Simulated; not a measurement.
# Cd2Sc2, PBE: a self-consistent calculation at fixed positions

Program: an electronic-structure code (development build), plane waves with its own PAW datasets. The cell is a known structure type with other elements put in, then strained and with its atoms displaced. It was generated, and needn't be a real material.

## Input

Lengths are in Å, energies in eV and positions fractional. Keys for the starting density, mixing and convergence are left out.

```yaml
crystal:
  lattice:
    - [0.062131, 3.840258, 3.964417]
    - [3.545582, 0.18666, 3.839888]
    - [3.589113, 3.75926, 0.143129]
  atoms:
    - { symbol: Cd, position: [0.49617, 0.515881, 0.492934] }
    - { symbol: Cd, position: [0.72367, 0.7586, 0.748723] }
    - { symbol: Sc, position: [0.030353, 0.016521, 0.993141] }
    - { symbol: Sc, position: [0.226853, 0.23712, 0.265733] }
kpoints:
  mp_grid: { grid: [4, 5, 4], shift: [0.5, 0.5, 0.0] }
magnetization:
  spin_polarized: false
scf:
  occupations: { method: fermi_dirac }
  lower_state_search: "off"
hamiltonian:
  pseudopotentials: { kind: paw }
  xc: pbe
basis:
  ecutwfc: 420
```

## Result

- Free energy: -20780.3979 eV per cell, -5195.0995 eV per atom (its zero depends on the PAW datasets)
- Energy extrapolated to zero smearing: -20780.3018 eV per cell
- Valence electrons: 62
- k-points at the start of the run: 40
- Spin: not polarised

Electrons near each atom are the smooth valence density's integral over a sphere (radii in Å: Cd 1.40, Sc 1.40). The spheres may overlap, only waves up to 11 Å⁻¹ are summed, and the values aren't ionic charges.

| Atom | Electrons |
|---|---|
| Cd 1 | 18.71 |
| Cd 2 | 18.71 |
| Sc 3 | 9.42 |
| Sc 4 | 9.41 |

Long-wave Fourier components of the smooth valence density, as its integral over the cell times exp(-iG·r), in electrons:

| h k l | d, Å | Re | Im |
|---|---|---|---|
| 1 1 1 | 4.400 | -7.62 | -9.75 |
| 1 0 0 | 4.299 | -9.85 | 6.12 |
| 0 0 1 | 4.192 | -9.10 | 7.86 |
| 0 1 0 | 4.122 | -6.60 | 8.93 |
| 1 1 0 | 3.823 | -0.08 | -6.80 |
| 1 0 1 | 3.698 | 0.12 | -3.02 |
| 0 1 1 | 3.535 | -0.02 | -0.45 |
| 2 1 1 | 2.758 | 35.6 | 2.54 |
| 1 2 1 | 2.600 | 34.5 | -1.57 |
| 1 1 2 | 2.593 | 34.7 | 0.71 |
| 1 0 -1 | 2.591 | 34.6 | 1.70 |
| 0 1 -1 | 2.569 | 34.4 | -2.28 |
| 1 -1 0 | 2.519 | 33.8 | 3.87 |
| 2 2 1 | 2.336 | -7.41 | 4.57 |

This state isn't known to be the ground state.
